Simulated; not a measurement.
# EuIn2As2, PBE +U: a self-consistent calculation at fixed positions

Program: an electronic-structure code (development build), plane waves with its own PAW datasets. The cell is strained, with displaced atoms. It was generated, and needn't be a real material.

## Input

Lengths are in Å, energies in eV and positions fractional. Keys for the starting density, mixing and convergence are left out.

```yaml
crystal:
  lattice:
    - [2.086278, 3.615699, 0.025622]
    - [-2.184879, 3.672626, -0.045024]
    - [0.180424, -2.452839, 8.569577]
  atoms:
    - { symbol: Eu, position: [0.474774, 0.477374, 0.492507] }
    - { symbol: In, position: [0.756891, 0.675824, 0.148773] }
    - { symbol: In, position: [0.285211, 0.277291, 0.864532] }
    - { symbol: As, position: [0.080193, 0.034238, 0.263327] }
    - { symbol: As, position: [0.937023, 0.826955, 0.714028] }
kpoints:
  mp_grid: { grid: [5, 5, 2], shift: [0.0, 0.5, 0.0] }
magnetization:
  spin_polarized: true
scf:
  occupations: { method: fermi_dirac }
hamiltonian:
  pseudopotentials: { kind: paw }
  xc: pbe
  hubbard: { projectors: atomic, sites: [{ species: Eu, l: f, u_eff: 6.92 }] }
basis:
  ecutwfc: 420
```

## Result

- Free energy: -29676.1444 eV per cell, -5935.2289 eV per atom (its zero depends on the PAW datasets)
- Energy extrapolated to zero smearing: -29676.1215 eV per cell
- Valence electrons: 73
- k-points at the start of the run: 26
- Spin: collinear
- Total spin moment of the cell: about 7.1 μB

Electrons near each atom are the smooth valence density's integral over a sphere (radii in Å: Eu 1.40, In 1.40, As 1.40). The spheres may overlap, only waves up to 11 Å⁻¹ are summed, and the values aren't ionic charges. The spin moments are the program's own, from other spheres that don't overlap.

| Atom | Electrons | Spin moment, μB |
|---|---|---|
| Eu 1 | 14.89 | 6.87 |
| In 2 | 11.51 | 0.00 |
| In 3 | 11.39 | 0.00 |
| As 4 | 14.22 | -0.02 |
| As 5 | 14.11 | -0.02 |

Eigenvalues of the Hubbard occupation matrices (spin up; spin down):

- Eu 1 4f: 0.99 0.99 0.99 1.00 1.00 1.00 1.00; 0.00 0.00 0.00 0.00 0.00 0.00 0.00

Long-wave Fourier components of the smooth valence density, as the integral over the cell of the density times exp(-iG·r), in electrons:

| h k l | d, Å | Re | Im |
|---|---|---|---|
| 0 0 1 | 8.559 | -4.90 | -1.62 |
| 0 0 2 | 4.280 | -14.5 | -1.76 |
| 0 1 0 | 3.671 | -0.34 | 5.23 |
| 1 0 0 | 3.618 | 7.65 | -2.69 |
| 0 1 -1 | 3.610 | 5.27 | 1.81 |
| 1 1 -1 | 3.609 | 1.89 | 2.53 |
| 1 1 0 | 3.500 | 4.25 | 6.74 |
| 1 0 -1 | 3.479 | 3.24 | 1.70 |
| 1 0 1 | 3.203 | 9.41 | -0.08 |
| 0 1 1 | 3.179 | 5.37 | -4.55 |
| 1 1 -2 | 3.175 | 4.87 | -0.48 |
| 0 1 -2 | 3.063 | -41.3 | -9.13 |
| 1 1 1 | 2.965 | -39.4 | -11.3 |
| 1 0 -2 | 2.934 | -42.9 | 3.91 |

This state isn't known to be the ground state.
